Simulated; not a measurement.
# Sn8Hf4, r2SCAN: a self-consistent calculation at fixed positions

Program: an electronic-structure code (development build), plane waves with its own PAW datasets. The cell is a known structure type with other elements put in, at an estimated volume. It was generated, and needn't be a real material.

## Input

Lengths are in Å, energies in eV and positions fractional. Keys for the starting density, mixing and convergence are left out.

```yaml
crystal:
  lattice:
    - [0.0, 4.45448, 0.0]
    - [4.45448, 0.0, 0.0]
    - [2.22724, 2.22724, -14.007502]
  atoms:
    - { symbol: Sn, position: [0.25, 0.25, 0.5] }
    - { symbol: Sn, position: [0.0, 0.5, 0.0] }
    - { symbol: Sn, position: [0.5, 0.0, 0.0] }
    - { symbol: Sn, position: [0.75, 0.75, 0.5] }
    - { symbol: Sn, position: [0.414, 0.414, 0.172] }
    - { symbol: Sn, position: [0.164, 0.664, 0.672] }
    - { symbol: Sn, position: [0.336, 0.836, 0.328] }
    - { symbol: Sn, position: [0.586, 0.586, 0.828] }
    - { symbol: Hf, position: [0.074, 0.074, 0.852] }
    - { symbol: Hf, position: [0.824, 0.324, 0.352] }
    - { symbol: Hf, position: [0.676, 0.176, 0.648] }
    - { symbol: Hf, position: [0.926, 0.926, 0.148] }
kpoints:
  mp_grid: { grid: [4, 4, 2], shift: [0.0, 0.0, 0.5] }
magnetization:
  spin_polarized: false
scf:
  occupations: { method: fermi_dirac }
  lower_state_search: "off"
hamiltonian:
  pseudopotentials: { kind: paw }
  xc: r2scan
basis:
  ecutwfc: 500
```

## Result

- Free energy: -111241.5161 eV per cell, -9270.1263 eV per atom (its zero depends on the PAW datasets)
- Energy extrapolated to zero smearing: -111241.4069 eV per cell
- Valence electrons: 216
- k-points at the start of the run: 10
- Spin: not polarised

Electrons near each atom are the smooth valence density's integral over a sphere (radii in Å: Sn 1.40, Hf 1.40). The spheres may overlap, only waves up to 11 Å⁻¹ are summed, and the values aren't ionic charges.

| Atom | Electrons |
|---|---|
| Sn 1 | 12.39 |
| Sn 2 | 12.39 |
| Sn 3 | 12.39 |
| Sn 4 | 12.39 |
| Sn 5 | 12.30 |
| Sn 6 | 12.30 |
| Sn 7 | 12.30 |
| Sn 8 | 12.30 |
| Hf 9 | 23.82 |
| Hf 10 | 23.82 |
| Hf 11 | 23.82 |
| Hf 12 | 23.82 |

Long-wave Fourier components of the smooth valence density, as the integral over the cell of the density times exp(-iG·r), in electrons:

| h k l | d, Å | Re | Im |
|---|---|---|---|
| 0 0 2 | 7.004 | -5.12 | 0.00 |
| 0 1 0 | 4.399 | 19.5 | -19.5 |
| 0 1 1 | 4.399 | 19.5 | 19.5 |
| 1 0 0 | 4.399 | 19.5 | 19.5 |
| 1 0 1 | 4.399 | 19.5 | -19.5 |
| 0 1 2 | 4.021 | 8.13 | -8.13 |
| 0 1 -1 | 4.021 | 8.13 | 8.13 |
| 1 0 2 | 4.021 | 8.13 | 8.13 |
| 1 0 -1 | 4.021 | 8.13 | -8.13 |
| 0 0 4 | 3.502 | -40.8 | 0.00 |
| 0 1 3 | 3.487 | -9.25 | -9.25 |
| 0 1 -2 | 3.487 | -9.24 | 9.24 |
| 1 0 3 | 3.487 | -9.25 | 9.25 |
| 1 0 -2 | 3.487 | -9.24 | -9.24 |

This state isn't known to be the ground state.
